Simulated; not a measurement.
# Pt2Si2Sr, PBE: a self-consistent calculation at fixed positions

Program: an electronic-structure code (development build), plane waves with its own PAW datasets. The cell is disordered. It was generated, and needn't be a real material.

## Input

Lengths are in Å, energies in eV and positions fractional. Keys for the starting density, mixing and convergence are left out.

```yaml
crystal:
  lattice:
    - [4.664576, -0.252298, -0.069847]
    - [-0.078879, 4.847925, 0.932196]
    - [-0.045734, 1.045679, 4.422161]
  atoms:
    - { symbol: Pt, position: [0.884417, 0.043441, 0.002236] }
    - { symbol: Pt, position: [0.427507, 0.296796, 0.992593] }
    - { symbol: Si, position: [0.916978, 0.473296, 0.142421] }
    - { symbol: Si, position: [0.702558, 0.595388, 0.508957] }
    - { symbol: Sr, position: [0.228661, 0.872146, 0.602868] }
kpoints:
  mp_grid: { grid: [4, 4, 4], shift: [0.5, 0.5, 0.0] }
magnetization:
  spin_polarized: false
scf:
  occupations: { method: fermi_dirac }
  lower_state_search: "off"
hamiltonian:
  pseudopotentials: { kind: paw }
  xc: pbe
basis:
  ecutwfc: 420
```

## Result

- Free energy: -29862.1420 eV per cell, -5972.4284 eV per atom (its zero depends on the PAW datasets)
- Energy extrapolated to zero smearing: -29862.0965 eV per cell
- Valence electrons: 54
- k-points at the start of the run: 32
- Spin: not polarised

Electrons near each atom are the smooth valence density's integral over a sphere (radii in Å: Pt 1.40, Si 1.40, Sr 1.40). The spheres may overlap, only waves up to 11 Å⁻¹ are summed, and the values aren't ionic charges.

| Atom | Electrons |
|---|---|
| Pt 1 | 17.16 |
| Pt 2 | 17.18 |
| Si 3 | 3.57 |
| Si 4 | 3.50 |
| Sr 5 | 8.35 |

Long-wave Fourier components of the smooth valence density, as its integral over the cell times exp(-iG·r), in electrons:

| h k l | d, Å | Re | Im |
|---|---|---|---|
| 1 0 0 | 4.660 | 0.09 | -0.25 |
| 0 1 0 | 4.495 | 10.2 | -11.6 |
| 0 0 1 | 4.145 | 21.5 | 2.80 |
| 0 1 1 | 3.958 | 3.54 | -17.5 |
| 1 -1 0 | 3.340 | 11.2 | -4.19 |
| 1 1 0 | 3.139 | 11.1 | 11.4 |
| 1 -1 -1 | 3.114 | 12.1 | 5.33 |
| 1 0 -1 | 3.110 | -4.92 | 6.56 |
| 1 0 1 | 3.084 | 2.39 | 4.50 |
| 1 1 1 | 2.927 | 5.51 | 20.3 |
| 0 1 -1 | 2.569 | 5.58 | -15.5 |
| 0 2 1 | 2.436 | -1.82 | -2.84 |
| 2 0 0 | 2.330 | 2.77 | 13.8 |
| 1 -1 1 | 2.279 | 12.4 | 2.19 |

This state isn't known to be the ground state.
